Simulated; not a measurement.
# F6MoNa, PBE +U: a self-consistent calculation at fixed positions

Program: an electronic-structure code (development build), plane waves with its own PAW datasets. The cell matches entry 1535938 of the Crystallography Open Database, at 0.980 times its volume per atom.

## Input

Lengths are in Å, energies in eV and positions fractional. Keys for the starting density, mixing and convergence are left out.

```yaml
crystal:
  lattice:
    - [0.0, 4.069177, 4.069177]
    - [4.069177, 0.0, 4.069177]
    - [4.069177, 4.069177, 0.0]
  atoms:
    - { symbol: F, position: [0.788, 0.212, 0.212] }
    - { symbol: F, position: [0.212, 0.788, 0.212] }
    - { symbol: F, position: [0.212, 0.788, 0.788] }
    - { symbol: F, position: [0.788, 0.212, 0.788] }
    - { symbol: F, position: [0.212, 0.212, 0.788] }
    - { symbol: F, position: [0.788, 0.788, 0.212] }
    - { symbol: Mo, position: [0.0, 0.0, 0.0] }
    - { symbol: Na, position: [0.5, 0.5, 0.5] }
kpoints:
  mp_grid: { grid: [4, 4, 4], shift: [0.0, 0.0, 0.0] }
magnetization:
  spin_polarized: true
  magnetic_field: -33.1
scf:
  occupations: { method: fermi_dirac }
hamiltonian:
  pseudopotentials: { kind: paw }
  xc: pbe
  hubbard:
    projectors: all-electron-ortho-atomic
    sites: [{ species: Mo, l: d, u: 2.93, j: 0.57 }]
basis:
  ecutwfc: 420
```

## Result

- Free energy: -11291.1925 eV per cell, -1411.3991 eV per atom (its zero depends on the PAW datasets)
- Energy extrapolated to zero smearing: -11291.1861 eV per cell
- Valence electrons: 65
- k-points at the start of the run: 36 (the crystal's symmetry wasn't imposed)
- Spin: collinear
- Total spin moment of the cell: about -1.0 μB

Electrons near each atom are the smooth valence density's integral over a sphere (radii in Å: F 0.96, Mo 1.40, Na 1.40). The spheres may overlap, only waves up to 11 Å⁻¹ are summed, and the values aren't ionic charges. The spin moments are the program's own, from other spheres that don't overlap.

| Atom | Electrons | Spin moment, μB |
|---|---|---|
| F 1 | 6.88 | -0.03 |
| F 2 | 6.88 | -0.03 |
| F 3 | 6.88 | -0.03 |
| F 4 | 6.88 | -0.03 |
| F 5 | 6.88 | -0.03 |
| F 6 | 6.88 | -0.03 |
| Mo 7 | 16.47 | -0.42 |
| Na 8 | 8.30 | 0.00 |

Eigenvalues of the Hubbard occupation matrices (spin up; spin down):

- Mo 7 4d: 0.24 0.29 0.29 0.34 0.34; 0.31 0.31 0.34 0.34 0.94

Long-wave Fourier components of the smooth valence density, as its integral over the cell times exp(-iG·r), in electrons:

| h k l | d, Å | Re | Im |
|---|---|---|---|
| 0 0 1 | 4.699 | 11.7 | 0.00 |
| 0 1 0 | 4.699 | 11.7 | 0.00 |
| 1 0 0 | 4.699 | 11.7 | 0.00 |
| 1 1 1 | 4.699 | 11.7 | 0.00 |
| 0 1 1 | 4.069 | 30.6 | 0.00 |
| 1 0 1 | 4.069 | 30.6 | 0.00 |
| 1 1 0 | 4.069 | 30.6 | 0.00 |
| 0 1 -1 | 2.877 | 5.50 | 0.00 |
| 1 0 -1 | 2.877 | 5.50 | 0.00 |
| 1 1 2 | 2.877 | 5.35 | 0.00 |
| 1 2 1 | 2.877 | 5.35 | 0.00 |
| 1 -1 0 | 2.877 | 5.50 | 0.00 |
| 2 1 1 | 2.877 | 5.35 | 0.00 |
| 0 1 2 | 2.454 | -1.82 | 0.00 |

This state isn't known to be the ground state.
